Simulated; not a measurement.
# AgSn2, PBE: a self-consistent calculation at fixed positions

Program: an electronic-structure code (development build), plane waves with its own PAW datasets. The cell is a known structure type with other elements put in, then strained and with its atoms displaced. It was generated, and needn't be a real material.

## Input

Lengths are in Å, energies in eV and positions fractional. Keys for the starting density, mixing and convergence are left out.

```yaml
crystal:
  lattice:
    - [0.088609, 3.3055, 3.126124]
    - [3.123174, 0.039693, 3.175041]
    - [3.277717, 3.508959, -0.11485]
  atoms:
    - { symbol: Ag, position: [0.012539, 0.009181, 0.983409] }
    - { symbol: Sn, position: [0.244669, 0.240414, 0.250117] }
    - { symbol: Sn, position: [0.763173, 0.741408, 0.762363] }
kpoints:
  mp_grid: { grid: [5, 5, 5], shift: [0.5, 0.5, 0.5] }
magnetization:
  spin_polarized: false
scf:
  occupations: { method: fermi_dirac, width: 0.0373 }
  lower_state_search: "off"
hamiltonian:
  pseudopotentials: { kind: paw }
  xc: pbe
basis:
  ecutwfc: 420
```

## Result

- Free energy: -19638.4461 eV per cell, -6546.1487 eV per atom (its zero depends on the PAW datasets)
- Energy extrapolated to zero smearing: -19638.4412 eV per cell
- Valence electrons: 47
- k-points at the start of the run: 63
- Spin: not polarised

Electrons near each atom are the smooth valence density's integral over a sphere (radii in Å: Ag 1.40, Sn 1.40). The spheres may overlap, only waves up to 11 Å⁻¹ are summed, and the values aren't ionic charges.

| Atom | Electrons |
|---|---|
| Ag 1 | 18.32 |
| Sn 2 | 12.29 |
| Sn 3 | 12.30 |

Long-wave Fourier components of the smooth valence density, as its integral over the cell times exp(-iG·r), in electrons:

| h k l | d, Å | Re | Im |
|---|---|---|---|
| 0 0 1 | 3.926 | 15.4 | 1.51 |
| 1 1 1 | 3.749 | 12.5 | -0.46 |
| 0 1 0 | 3.687 | 14.4 | -0.83 |
| 1 0 0 | 3.621 | 15.2 | -1.15 |
| 1 0 1 | 3.377 | -4.14 | 1.48 |
| 1 1 0 | 3.205 | -4.08 | -2.35 |
| 0 1 1 | 3.149 | -3.91 | 0.30 |
| 1 1 2 | 2.393 | 23.1 | 0.15 |
| 0 1 -1 | 2.383 | 23.0 | -0.42 |
| 2 1 1 | 2.270 | 21.7 | -1.46 |
| 1 0 -1 | 2.267 | 21.7 | -1.60 |
| 1 2 1 | 2.226 | 21.3 | -0.26 |
| 1 -1 0 | 2.223 | 21.3 | -1.17 |
| 1 0 2 | 2.090 | 7.22 | 1.29 |

This state isn't known to be the ground state.
